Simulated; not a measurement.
# Ge2Cd2Ba, PBE: a self-consistent calculation at fixed positions

Program: an electronic-structure code (development build), plane waves with its own PAW datasets. The cell is strained, with displaced atoms. It was generated, and needn't be a real material.

## Input

Lengths are in Å, energies in eV and positions fractional. Keys for the starting density, mixing and convergence are left out.

```yaml
crystal:
  lattice:
    - [-0.022554, 4.887708, 0.090444]
    - [4.871098, -0.022554, -0.077682]
    - [2.519257, 2.321987, -5.784307]
  atoms:
    - { symbol: Ge, position: [0.390322, 0.38183, 0.240386] }
    - { symbol: Ge, position: [0.613552, 0.596149, 0.763444] }
    - { symbol: Cd, position: [0.733353, 0.300786, 0.493669] }
    - { symbol: Cd, position: [0.231554, 0.795299, 0.513201] }
    - { symbol: Ba, position: [0.998479, 0.01759, 0.973307] }
kpoints:
  mp_grid: { grid: [4, 4, 3], shift: [0.0, 0.0, 0.0] }
magnetization:
  spin_polarized: false
scf:
  occupations: { method: gaussian, width: 0.0105 }
  lower_state_search: "off"
hamiltonian:
  pseudopotentials: { kind: paw }
  xc: pbe
basis:
  ecutwfc: 420
```

## Result

- Free energy: -31049.8892 eV per cell, -6209.9778 eV per atom (its zero depends on the PAW datasets)
- Energy extrapolated to zero smearing: -31049.8890 eV per cell
- Valence electrons: 78
- k-points at the start of the run: 26
- Spin: not polarised

Electrons near each atom are the smooth valence density's integral over a sphere (radii in Å: Ge 1.40, Cd 1.40, Ba 1.40). The spheres may overlap, only waves up to 11 Å⁻¹ are summed, and the values aren't ionic charges.

| Atom | Electrons |
|---|---|
| Ge 1 | 12.79 |
| Ge 2 | 12.80 |
| Cd 3 | 18.78 |
| Cd 4 | 18.75 |
| Ba 5 | 7.35 |

Long-wave Fourier components of the smooth valence density, as its integral over the cell times exp(-iG·r), in electrons:

| h k l | d, Å | Re | Im |
|---|---|---|---|
| 0 0 1 | 5.785 | -26.5 | 1.94 |
| 1 0 0 | 4.562 | -11.8 | 0.29 |
| 0 1 1 | 4.540 | -11.4 | -0.10 |
| 1 0 1 | 4.441 | -8.73 | 1.59 |
| 0 1 0 | 4.437 | -12.9 | -1.72 |
| 1 -1 0 | 3.463 | -1.92 | -12.9 |
| 1 1 1 | 3.434 | -3.79 | 7.39 |
| 1 0 -1 | 3.084 | 13.3 | -0.81 |
| 0 1 2 | 3.072 | 19.6 | 0.42 |
| 1 -1 -1 | 3.038 | 28.9 | 11.2 |
| 0 1 -1 | 2.977 | 16.1 | -0.62 |
| 1 0 2 | 2.974 | 12.8 | 0.46 |
| 1 1 0 | 2.958 | 33.2 | -5.20 |
| 1 1 2 | 2.949 | 27.9 | -5.44 |

This state isn't known to be the ground state.
